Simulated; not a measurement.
# CaH4, r2SCAN: a self-consistent calculation at fixed positions

Program: an electronic-structure code (development build), plane waves with its own PAW datasets. The system is an isolated atom, molecule or cluster in a periodic box.

## Input

Lengths are in Å, energies in eV and positions fractional. Keys for the starting density, mixing and convergence are left out.

```yaml
crystal:
  lattice:
    - [12.291938, 0.0, 0.0]
    - [0.0, 12.291938, 0.0]
    - [0.0, 0.0, 12.291938]
  atoms:
    - { symbol: Ca, position: [0.5, 0.5, 0.5] }
    - { symbol: H, position: [0.591991516, 0.591991516, 0.591991516] }
    - { symbol: H, position: [0.591991516, 0.408008484, 0.408008484] }
    - { symbol: H, position: [0.408008484, 0.591991516, 0.408008484] }
    - { symbol: H, position: [0.408008484, 0.408008484, 0.591991516] }
kpoints:
  mp_grid: { grid: [1, 1, 1], shift: [0.0, 0.0, 0.0] }
magnetization:
  spin_polarized: false
scf:
  occupations: { method: fermi_dirac }
  lower_state_search: "off"
hamiltonian:
  pseudopotentials: { kind: paw }
  xc: r2scan
basis:
  ecutwfc: 500
```

## Result

- Free energy: -1878.4386 eV per cell, -375.6877 eV per atom (its zero depends on the PAW datasets)
- Energy extrapolated to zero smearing: -1878.2476 eV per cell
- Valence electrons: 14
- k-points at the start of the run: 1
- Spin: not polarised

Electrons near each atom are the smooth valence density's integral over a sphere (radii in Å: Ca 1.40, H 0.66). The spheres may overlap, only waves up to 11 Å⁻¹ are summed, and the values aren't ionic charges.

| Atom | Electrons |
|---|---|
| Ca 1 | 8.58 |
| H 2 | 0.57 |
| H 3 | 0.57 |
| H 4 | 0.57 |
| H 5 | 0.57 |

Long-wave Fourier components of the smooth valence density, as its integral over the cell times exp(-iG·r), in electrons:

| h k l | d, Å | Re | Im |
|---|---|---|---|
| 0 0 1 | 12.292 | -12.7 | 0.00 |
| 0 1 0 | 12.292 | -12.7 | 0.00 |
| 1 0 0 | 12.292 | -12.7 | 0.00 |
| 0 1 1 | 8.692 | 11.7 | 0.00 |
| 0 1 -1 | 8.692 | 11.7 | 0.00 |
| 1 0 1 | 8.692 | 11.7 | 0.00 |
| 1 0 -1 | 8.692 | 11.7 | 0.00 |
| 1 1 0 | 8.692 | 11.7 | 0.00 |
| 1 -1 0 | 8.692 | 11.7 | 0.00 |
| 1 1 1 | 7.097 | -10.8 | -0.73 |
| 1 1 -1 | 7.097 | -10.8 | 0.73 |
| 1 -1 1 | 7.097 | -10.8 | 0.73 |
| 1 -1 -1 | 7.097 | -10.8 | -0.73 |
| 0 0 2 | 6.146 | 9.68 | 0.00 |

This state isn't known to be the ground state.
